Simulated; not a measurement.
# Na2Sn6P6, r2SCAN: a self-consistent calculation at fixed positions

Program: an electronic-structure code (development build), plane waves with its own PAW datasets. The cell is a known structure type with other elements put in, then strained and with its atoms displaced. It was generated, and needn't be a real material.

## Input

Lengths are in Å, energies in eV and positions fractional. Keys for the starting density, mixing and convergence are left out.

```yaml
crystal:
  lattice:
    - [3.722936, 0.094192, 0.111704]
    - [0.218285, 8.760585, -0.250787]
    - [0.318152, -0.308218, 10.940804]
  atoms:
    - { symbol: Na, position: [0.998282, 0.373339, 0.996111] }
    - { symbol: Na, position: [0.025864, 0.613554, 0.501644] }
    - { symbol: Sn, position: [0.517024, 0.189035, 0.409512] }
    - { symbol: Sn, position: [0.505752, 0.825672, 0.912761] }
    - { symbol: Sn, position: [0.030584, 0.701263, 0.220239] }
    - { symbol: Sn, position: [0.02243, 0.299472, 0.714107] }
    - { symbol: Sn, position: [0.006084, 0.004742, 0.151158] }
    - { symbol: Sn, position: [0.008689, 0.000466, 0.644633] }
    - { symbol: P, position: [0.002072, 0.230157, 0.270705] }
    - { symbol: P, position: [0.021148, 0.770426, 0.764713] }
    - { symbol: P, position: [0.48103, 0.066496, 0.008499] }
    - { symbol: P, position: [0.525912, 0.934021, 0.508905] }
    - { symbol: P, position: [0.504894, 0.620516, 0.083575] }
    - { symbol: P, position: [0.521296, 0.369911, 0.584171] }
kpoints:
  mp_grid: { grid: [5, 2, 2], shift: [0.5, 0.0, 0.0] }
magnetization:
  spin_polarized: false
scf:
  occupations: { method: fermi_dirac }
  lower_state_search: "off"
hamiltonian:
  pseudopotentials: { kind: paw }
  xc: r2scan
basis:
  ecutwfc: 500
```

## Result

- Free energy: -43764.6235 eV per cell, -3126.0445 eV per atom (its zero depends on the PAW datasets)
- Energy extrapolated to zero smearing: -43764.6229 eV per cell
- Valence electrons: 132
- k-points at the start of the run: 12
- Spin: not polarised

Electrons near each atom are the smooth valence density's integral over a sphere (radii in Å: Na 1.40, Sn 1.40, P 1.39). The spheres may overlap, only waves up to 11 Å⁻¹ are summed, and the values aren't ionic charges.

| Atom | Electrons |
|---|---|
| Na 1 | 8.22 |
| Na 2 | 8.20 |
| Sn 3 | 12.51 |
| Sn 4 | 12.49 |
| Sn 5 | 12.42 |
| Sn 6 | 12.46 |
| Sn 7 | 12.57 |
| Sn 8 | 12.56 |
| P 9 | 4.80 |
| P 10 | 4.60 |
| P 11 | 4.75 |
| P 12 | 4.66 |
| P 13 | 4.63 |
| P 14 | 4.75 |

Long-wave Fourier components of the smooth valence density, as its integral over the cell times exp(-iG·r), in electrons:

| h k l | d, Å | Re | Im |
|---|---|---|---|
| 0 0 1 | 10.912 | -0.95 | -0.29 |
| 0 1 0 | 8.741 | 19.2 | -1.57 |
| 0 1 -1 | 7.027 | -4.79 | 15.0 |
| 0 1 1 | 6.634 | 6.61 | 14.7 |
| 0 0 2 | 5.456 | 1.99 | -16.0 |
| 0 1 -2 | 4.756 | -4.22 | 5.96 |
| 0 1 2 | 4.510 | -4.37 | -7.11 |
| 0 2 0 | 4.370 | -10.7 | 0.73 |
| 0 2 -1 | 4.142 | 25.2 | 15.0 |
| 0 2 1 | 3.977 | -23.9 | 16.3 |
| 1 0 0 | 3.714 | 28.1 | -3.55 |
| 0 0 3 | 3.637 | 1.36 | 2.45 |
| 1 0 1 | 3.584 | -0.67 | -0.08 |
| 0 2 -2 | 3.514 | 13.6 | 24.9 |

This state isn't known to be the ground state.
